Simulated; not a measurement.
# Se8Re4, PBE: a self-consistent calculation at fixed positions

Program: an electronic-structure code (development build), plane waves with its own PAW datasets. The cell is strained, with displaced atoms. It was generated, and needn't be a real material.

## Input

Lengths are in Å, energies in eV and positions fractional. Keys for the starting density, mixing and convergence are left out.

```yaml
crystal:
  lattice:
    - [6.856796, -0.076203, -0.145794]
    - [-3.327189, 5.705997, 0.1028]
    - [-0.333105, -2.016478, 6.203043]
  atoms:
    - { symbol: Se, position: [0.354264, 0.492916, 0.222282] }
    - { symbol: Se, position: [0.649256, 0.521047, 0.78748] }
    - { symbol: Re, position: [0.300818, 0.305214, 0.501081] }
    - { symbol: Re, position: [0.708573, 0.700243, 0.496884] }
    - { symbol: Se, position: [0.369928, 0.986533, 0.2199] }
    - { symbol: Se, position: [0.640869, 0.017972, 0.77931] }
    - { symbol: Se, position: [0.124339, 0.989344, 0.712275] }
    - { symbol: Se, position: [0.870456, 0.999475, 0.281138] }
    - { symbol: Se, position: [0.130946, 0.503804, 0.708971] }
    - { symbol: Se, position: [0.873022, 0.500733, 0.295217] }
    - { symbol: Re, position: [0.303122, 0.741391, 0.502884] }
    - { symbol: Re, position: [0.705439, 0.261715, 0.518562] }
kpoints:
  mp_grid: { grid: [3, 4, 3], shift: [0.0, 0.0, 0.5] }
magnetization:
  spin_polarized: false
scf:
  occupations: { method: fermi_dirac }
  lower_state_search: "off"
hamiltonian:
  pseudopotentials: { kind: paw }
  xc: pbe
basis:
  ecutwfc: 420
```

## Result

- Free energy: -87227.0416 eV per cell, -7268.9201 eV per atom (its zero depends on the PAW datasets)
- Energy extrapolated to zero smearing: -87227.0283 eV per cell
- Valence electrons: 188
- k-points at the start of the run: 19
- Spin: not polarised

Electrons near each atom are the smooth valence density's integral over a sphere (radii in Å: Se 1.40, Re 1.40). The spheres may overlap, only waves up to 11 Å⁻¹ are summed, and the values aren't ionic charges.

| Atom | Electrons |
|---|---|
| Se 1 | 15.48 |
| Se 2 | 15.42 |
| Re 3 | 13.94 |
| Re 4 | 14.01 |
| Se 5 | 15.09 |
| Se 6 | 15.22 |
| Se 7 | 15.14 |
| Se 8 | 15.10 |
| Se 9 | 15.57 |
| Se 10 | 15.46 |
| Re 11 | 14.12 |
| Re 12 | 14.01 |

Long-wave Fourier components of the smooth valence density, as its integral over the cell times exp(-iG·r), in electrons:

| h k l | d, Å | Re | Im |
|---|---|---|---|
| 0 0 1 | 6.206 | -53.9 | 1.36 |
| 1 -1 0 | 5.819 | -0.59 | 0.73 |
| 1 0 0 | 5.742 | -11.0 | 1.32 |
| 0 1 0 | 5.399 | -9.48 | 2.35 |
| 0 1 -1 | 4.875 | 9.47 | -0.24 |
| 1 0 -1 | 4.770 | 2.08 | -0.07 |
| 1 -1 1 | 4.488 | 2.12 | -1.06 |
| 1 -1 -1 | 4.037 | -2.89 | 1.32 |
| 1 0 1 | 3.817 | -5.98 | 1.14 |
| 0 1 1 | 3.570 | 8.88 | -0.32 |
| 2 -1 0 | 3.421 | 10.5 | -0.20 |
| 1 1 -1 | 3.242 | -2.02 | -2.55 |
| 1 -2 0 | 3.205 | -2.70 | -1.80 |
| 1 -2 1 | 3.174 | -10.8 | -0.63 |

This state isn't known to be the ground state.
